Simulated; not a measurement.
# CsO2, ωPBEh with spin-orbit coupling: a self-consistent calculation at fixed positions

Program: an electronic-structure code (development build), plane waves with its own PAW datasets. The cell is a known structure type with other elements put in, at an estimated volume. It was generated, and needn't be a real material.

## Input

Lengths are in Å, energies in eV and positions fractional. Keys for the starting density, mixing and convergence are left out.

```yaml
crystal:
  lattice:
    - [0.0, 3.990341, 0.0]
    - [3.990341, 0.0, 0.0]
    - [1.995171, 1.995171, -3.557571]
  atoms:
    - { symbol: Cs, position: [0.0, 0.0, 0.0] }
    - { symbol: O, position: [0.3907, 0.3907, 0.2186] }
    - { symbol: O, position: [0.6093, 0.6093, 0.7814] }
kpoints:
  mp_grid: { grid: [3, 3, 3], shift: [0, 0, 0] }
magnetization:
  noncollinear: true
  spin_orbit: true
scf:
  occupations: { method: fermi_dirac }
hamiltonian:
  pseudopotentials: { kind: paw_fr }
  xc: wpbeh
basis:
  ecutwfc: 420
```

## Result

The hybrid ran on the mesh above. Its free energy and density were then corrected to a 5×5×5 mesh, by adding the change that a PBE run showed between the two meshes.

- Free energy: -6800.2654 eV per cell, -2266.7551 eV per atom (its zero depends on the PAW datasets)
- Valence electrons: 21
- k-points at the start of the run: 6
- Spin: spinor wavefunctions, with every site's spin moment under 0.01 μB

Electrons near each atom are the smooth valence density's integral over a sphere (radii in Å: Cs 1.40, O 0.95). The spheres may overlap, only waves up to 11 Å⁻¹ are summed, and the values aren't ionic charges.

| Atom | Electrons |
|---|---|
| Cs 1 | 6.75 |
| O 2 | 5.45 |
| O 3 | 5.45 |

Long-wave Fourier components of the smooth valence density, as its integral over the cell times exp(-iG·r), in electrons:

| h k l | d, Å | Re | Im |
|---|---|---|---|
| 0 0 1 | 3.558 | 5.83 | 0.00 |
| 0 1 0 | 3.480 | -3.38 | 0.00 |
| 0 1 1 | 3.480 | -3.38 | 0.00 |
| 1 0 0 | 3.480 | -3.38 | 0.00 |
| 1 0 1 | 3.480 | -3.38 | 0.00 |
| 1 1 1 | 2.822 | 10.9 | 0.00 |
| 1 -1 0 | 2.822 | 10.9 | 0.00 |
| 1 1 0 | 2.211 | 2.35 | 0.00 |
| 1 1 2 | 2.211 | 2.35 | 0.00 |
| 1 -1 1 | 2.211 | 2.35 | 0.00 |
| 1 -1 -1 | 2.211 | 2.35 | 0.00 |
| 0 1 2 | 2.039 | 3.76 | 0.00 |
| 0 1 -1 | 2.039 | 3.76 | 0.00 |
| 1 0 2 | 2.039 | 3.76 | 0.00 |

A later search on this cell and these settings reached a lower state, so the state above isn't the ground state.
